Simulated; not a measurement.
# Cd2Ti2O6, PBE +U: a self-consistent calculation at fixed positions

Program: an electronic-structure code (development build), plane waves with its own PAW datasets. The cell matches entry 1010027 of the Crystallography Open Database, at 1.039 times its volume per atom.

## Input

Lengths are in Å, energies in eV and positions fractional. Keys for the starting density, mixing and convergence are left out.

```yaml
crystal:
  lattice:
    - [5.89419356, 0.0, 0.0]
    - [3.49772789, 4.74419791, 0.0]
    - [3.49772789, 1.76683009, 4.40292208]
  atoms:
    - { symbol: Cd, position: [0.342, 0.342, 0.342] }
    - { symbol: Cd, position: [0.658, 0.658, 0.658] }
    - { symbol: Ti, position: [0.156, 0.156, 0.156] }
    - { symbol: Ti, position: [0.844, 0.844, 0.844] }
    - { symbol: O, position: [0.54, 0.97, 0.26] }
    - { symbol: O, position: [0.26, 0.54, 0.97] }
    - { symbol: O, position: [0.97, 0.26, 0.54] }
    - { symbol: O, position: [0.46, 0.03, 0.74] }
    - { symbol: O, position: [0.74, 0.46, 0.03] }
    - { symbol: O, position: [0.03, 0.74, 0.46] }
kpoints:
  mp_grid: { grid: [4, 4, 4], shift: [0.0, 0.0, 0.0] }
magnetization:
  spin_polarized: true
scf:
  occupations: { method: fermi_dirac, width: 0.0134 }
hamiltonian:
  pseudopotentials: { kind: paw }
  xc: pbe
  hubbard:
    projectors: all-electron-ortho-atomic
    sites: [{ species: Ti, l: d, u_eff: 1.08 }]
basis:
  ecutwfc: 420
```

## Result

- Free energy: -24910.2763 eV per cell, -2491.0276 eV per atom (its zero depends on the PAW datasets)
- Energy extrapolated to zero smearing: -24910.2763 eV per cell
- Valence electrons: 100
- k-points at the start of the run: 14
- Spin: collinear, with every site's spin moment under 0.01 μB

Electrons near each atom are the smooth valence density's integral over a sphere (radii in Å: Cd 1.40, Ti 1.40, O 0.95). The spheres may overlap, only waves up to 11 Å⁻¹ are summed, and the values aren't ionic charges.

| Atom | Electrons |
|---|---|
| Cd 1 | 19.54 |
| Cd 2 | 19.54 |
| Ti 3 | 10.74 |
| Ti 4 | 10.74 |
| O 5 | 5.68 |
| O 6 | 5.68 |
| O 7 | 5.68 |
| O 8 | 5.68 |
| O 9 | 5.68 |
| O 10 | 5.68 |

Long-wave Fourier components of the smooth valence density, as its integral over the cell times exp(-iG·r), in electrons:

| h k l | d, Å | Re | Im |
|---|---|---|---|
| 1 1 1 | 5.032 | 19.0 | 0.00 |
| 0 1 0 | 4.403 | -8.32 | 0.00 |
| 1 0 0 | 4.403 | -8.32 | 0.00 |
| 0 0 1 | 4.403 | -8.32 | 0.00 |
| 1 0 1 | 3.930 | -24.7 | 0.00 |
| 1 1 0 | 3.930 | -24.7 | 0.00 |
| 0 1 1 | 3.930 | -24.7 | 0.00 |
| 1 1 2 | 2.919 | -22.8 | 0.00 |
| 1 2 1 | 2.919 | -22.8 | 0.00 |
| 2 1 1 | 2.919 | -22.8 | 0.00 |
| 1 -1 0 | 2.658 | 26.6 | 0.00 |
| 0 1 -1 | 2.658 | 26.6 | 0.00 |
| 1 0 -1 | 2.658 | 26.6 | 0.00 |
| 1 2 2 | 2.525 | -4.20 | 0.00 |

This state isn't known to be the ground state.
